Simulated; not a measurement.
# W4Hf2, r2SCAN: a self-consistent calculation at fixed positions

Program: an electronic-structure code (development build), plane waves with its own PAW datasets. The cell is strained, with displaced atoms. It was generated, and needn't be a real material.

## Input

Lengths are in Å, energies in eV and positions fractional. Keys for the starting density, mixing and convergence are left out.

```yaml
crystal:
  lattice:
    - [0.028432, 3.647814, 3.805834]
    - [3.70242, 0.008355, 3.825911]
    - [3.801566, 3.767037, -0.090791]
  atoms:
    - { symbol: W, position: [0.60889, 0.62495, 0.625367] }
    - { symbol: W, position: [0.132622, 0.616666, 0.60455] }
    - { symbol: W, position: [0.608742, 0.632585, 0.125454] }
    - { symbol: W, position: [0.635832, 0.117869, 0.634997] }
    - { symbol: Hf, position: [0.985614, 0.981981, 0.021779] }
    - { symbol: Hf, position: [0.25192, 0.2511, 0.241035] }
kpoints:
  mp_grid: { grid: [4, 4, 4], shift: [0.5, 0.5, 0.0] }
magnetization:
  spin_polarized: false
scf:
  occupations: { method: fermi_dirac, width: 0.0707 }
  lower_state_search: "off"
hamiltonian:
  pseudopotentials: { kind: paw }
  xc: r2scan
basis:
  ecutwfc: 500
```

## Result

- Free energy: -73055.7454 eV per cell, -12175.9576 eV per atom (its zero depends on the PAW datasets)
- Energy extrapolated to zero smearing: -73055.7214 eV per cell
- Valence electrons: 108
- k-points at the start of the run: 32
- Spin: not polarised

Electrons near each atom are the smooth valence density's integral over a sphere (radii in Å: W 1.40, Hf 1.40). The spheres may overlap, only waves up to 11 Å⁻¹ are summed, and the values aren't ionic charges.

| Atom | Electrons |
|---|---|
| W 1 | 12.77 |
| W 2 | 12.82 |
| W 3 | 12.72 |
| W 4 | 12.78 |
| Hf 5 | 23.96 |
| Hf 6 | 23.96 |

Long-wave Fourier components of the smooth valence density, as its integral over the cell times exp(-iG·r), in electrons:

| h k l | d, Å | Re | Im |
|---|---|---|---|
| 0 0 1 | 4.468 | 7.28 | -10.1 |
| 1 1 1 | 4.329 | 5.93 | 8.17 |
| 0 1 0 | 4.312 | 6.74 | -4.06 |
| 1 0 0 | 4.281 | 5.16 | -6.22 |
| 1 1 0 | 3.860 | 1.24 | 4.49 |
| 0 1 1 | 3.736 | 2.30 | -1.30 |
| 1 0 1 | 3.700 | -1.94 | -1.73 |
| 0 1 -1 | 2.710 | 31.8 | 2.09 |
| 1 0 -1 | 2.708 | 32.0 | 3.64 |
| 1 1 2 | 2.675 | 31.6 | 0.14 |
| 1 2 1 | 2.661 | 31.5 | 4.13 |
| 2 1 1 | 2.633 | 31.4 | 1.12 |
| 1 -1 0 | 2.586 | 31.1 | 2.38 |
| 1 1 -1 | 2.350 | 19.3 | -17.3 |

This state isn't known to be the ground state.
